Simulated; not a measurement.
# Tl2Mn2O6, PBE: a self-consistent calculation at fixed positions

Program: an electronic-structure code (development build), plane waves with its own PAW datasets. The cell is a known structure type with other elements put in, at an estimated volume. It was generated, and needn't be a real material.

## Input

Lengths are in Å, energies in eV and positions fractional. Keys for the starting density, mixing and convergence are left out.

```yaml
crystal:
  lattice:
    - [5.5031487, 0.0, 0.0]
    - [-2.75157386, 4.76587409, 0.0]
    - [-2.75157386, 1.5886247, 4.56406593]
  atoms:
    - { symbol: Tl, position: [0.0, 0.0, 0.0] }
    - { symbol: Tl, position: [0.5, 0.5, 0.5] }
    - { symbol: Mn, position: [0.22067, 0.77933, 0.66201] }
    - { symbol: Mn, position: [0.72067, 0.27933, 0.16201] }
    - { symbol: O, position: [0.40026, 0.06504, 0.85768] }
    - { symbol: O, position: [0.93496, 0.47754, 0.85768] }
    - { symbol: O, position: [0.52246, 0.59974, 0.85768] }
    - { symbol: O, position: [0.43496, 0.09974, 0.35768] }
    - { symbol: O, position: [0.02246, 0.56504, 0.35768] }
    - { symbol: O, position: [0.90026, 0.97754, 0.35768] }
kpoints:
  mp_grid: { grid: [4, 4, 4], shift: [0.0, 0.0, 0.5] }
magnetization:
  spin_polarized: true
  magnetic_field: 10.71
scf:
  occupations: { method: fermi_dirac }
hamiltonian:
  pseudopotentials: { kind: paw }
  xc: pbe
basis:
  ecutwfc: 420
```

## Result

- Free energy: -34086.0051 eV per cell, -3408.6005 eV per atom (its zero depends on the PAW datasets)
- Energy extrapolated to zero smearing: -34085.9497 eV per cell
- Valence electrons: 92
- k-points at the start of the run: 10
- Spin: collinear
- Total spin moment of the cell: about 6.7 μB

Electrons near each atom are the smooth valence density's integral over a sphere (radii in Å: Tl 1.40, Mn 1.40, O 0.95). The spheres may overlap, only waves up to 11 Å⁻¹ are summed, and the values aren't ionic charges. The spin moments are the program's own, from other spheres that don't overlap.

| Atom | Electrons | Spin moment, μB |
|---|---|---|
| Tl 1 | 11.25 | 0.00 |
| Tl 2 | 11.25 | 0.00 |
| Mn 3 | 15.05 | 2.86 |
| Mn 4 | 15.05 | 2.86 |
| O 5 | 5.63 | 0.00 |
| O 6 | 5.63 | 0.00 |
| O 7 | 5.63 | 0.00 |
| O 8 | 5.63 | 0.00 |
| O 9 | 5.63 | 0.00 |
| O 10 | 5.63 | 0.00 |

Long-wave Fourier components of the smooth valence density, as its integral over the cell times exp(-iG·r), in electrons:

| h k l | d, Å | Re | Im |
|---|---|---|---|
| 1 0 -1 | 3.911 | -10.4 | 15.0 |
| 0 1 1 | 3.911 | -10.4 | -15.0 |
| 1 -1 0 | 3.911 | -10.4 | -15.0 |
| 0 1 -1 | 2.780 | 22.8 | -7.03 |
| 1 0 1 | 2.780 | 22.8 | 7.03 |
| 1 -1 -2 | 2.780 | 22.8 | -7.03 |
| 1 1 0 | 2.752 | 22.5 | 0.00 |
| 1 -2 -1 | 2.752 | 22.5 | 0.00 |
| 2 -1 -1 | 2.752 | 22.5 | 0.00 |
| 1 1 -1 | 2.357 | -8.21 | -6.54 |
| 2 -1 -2 | 2.357 | 8.21 | 6.54 |
| 1 1 1 | 2.357 | 8.21 | -6.54 |
| 1 -2 -2 | 2.357 | -8.21 | -6.54 |
| 2 -1 0 | 2.357 | -8.21 | 6.54 |

This state isn't known to be the ground state.
